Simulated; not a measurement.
# Co, a composed functional: a self-consistent calculation at fixed positions

Program: an electronic-structure code (development build), plane waves with its own PAW datasets. The system is an isolated atom, molecule or cluster in a periodic box.

## Input

Lengths are in Å, energies in eV and positions fractional. Keys for the starting density, mixing and convergence are left out.

```yaml
crystal:
  lattice:
    - [7.556206, 0.0, 0.0]
    - [0.0, 7.556206, 0.0]
    - [0.0, 0.0, 7.556206]
  atoms:
    - { symbol: Co, position: [0.5, 0.5, 0.5], spin: 3.0 }
kpoints:
  mp_grid: { grid: [1, 1, 1], shift: [0.0, 0.0, 0.0] }
magnetization:
  spin_polarized: true
scf:
  occupations: { method: gaussian, width: 0.0145 }
hamiltonian:
  pseudopotentials: { kind: paw }
  xc:
    exchange: { pbe: { weight: 1.0, kappa: 0.677, mu: 0.1972 } }
    correlation: lyp
basis:
  ecutwfc: 420
```

## Result

- Free energy: -5112.0107 eV per cell, -5112.0107 eV per atom (its zero depends on the PAW datasets)
- Energy extrapolated to zero smearing: -5112.0078 eV per cell
- Valence electrons: 17
- k-points at the start of the run: 1 (the crystal's symmetry wasn't imposed)
- Spin: collinear
- Total spin moment of the cell: about 3.0 μB

Electrons near each atom are the smooth valence density's integral over a sphere (radii in Å: Co 1.39). The spheres may overlap, only waves up to 11 Å⁻¹ are summed, and the values aren't ionic charges. The spin moments are the program's own, from other spheres that don't overlap.

| Atom | Electrons | Spin moment, μB |
|---|---|---|
| Co 1 | 15.68 | 2.99 |

Long-wave Fourier components of the smooth valence density, as its integral over the cell times exp(-iG·r), in electrons:

| h k l | d, Å | Re | Im |
|---|---|---|---|
| 0 0 1 | 7.556 | -16.0 | 0.00 |
| 0 1 0 | 7.556 | -16.0 | 0.00 |
| 1 0 0 | 7.556 | -16.0 | 0.00 |
| 0 1 1 | 5.343 | 15.1 | 0.00 |
| 0 1 -1 | 5.343 | 15.1 | 0.00 |
| 1 0 1 | 5.343 | 15.1 | 0.00 |
| 1 0 -1 | 5.343 | 15.1 | 0.00 |
| 1 1 0 | 5.343 | 15.1 | 0.00 |
| 1 -1 0 | 5.343 | 15.1 | 0.00 |
| 1 1 1 | 4.363 | -14.5 | 0.00 |
| 1 1 -1 | 4.363 | -14.3 | 0.00 |
| 1 -1 1 | 4.363 | -14.3 | 0.00 |
| 1 -1 -1 | 4.363 | -14.3 | 0.00 |
| 0 0 2 | 3.778 | 13.8 | 0.00 |

This state isn't known to be the ground state.
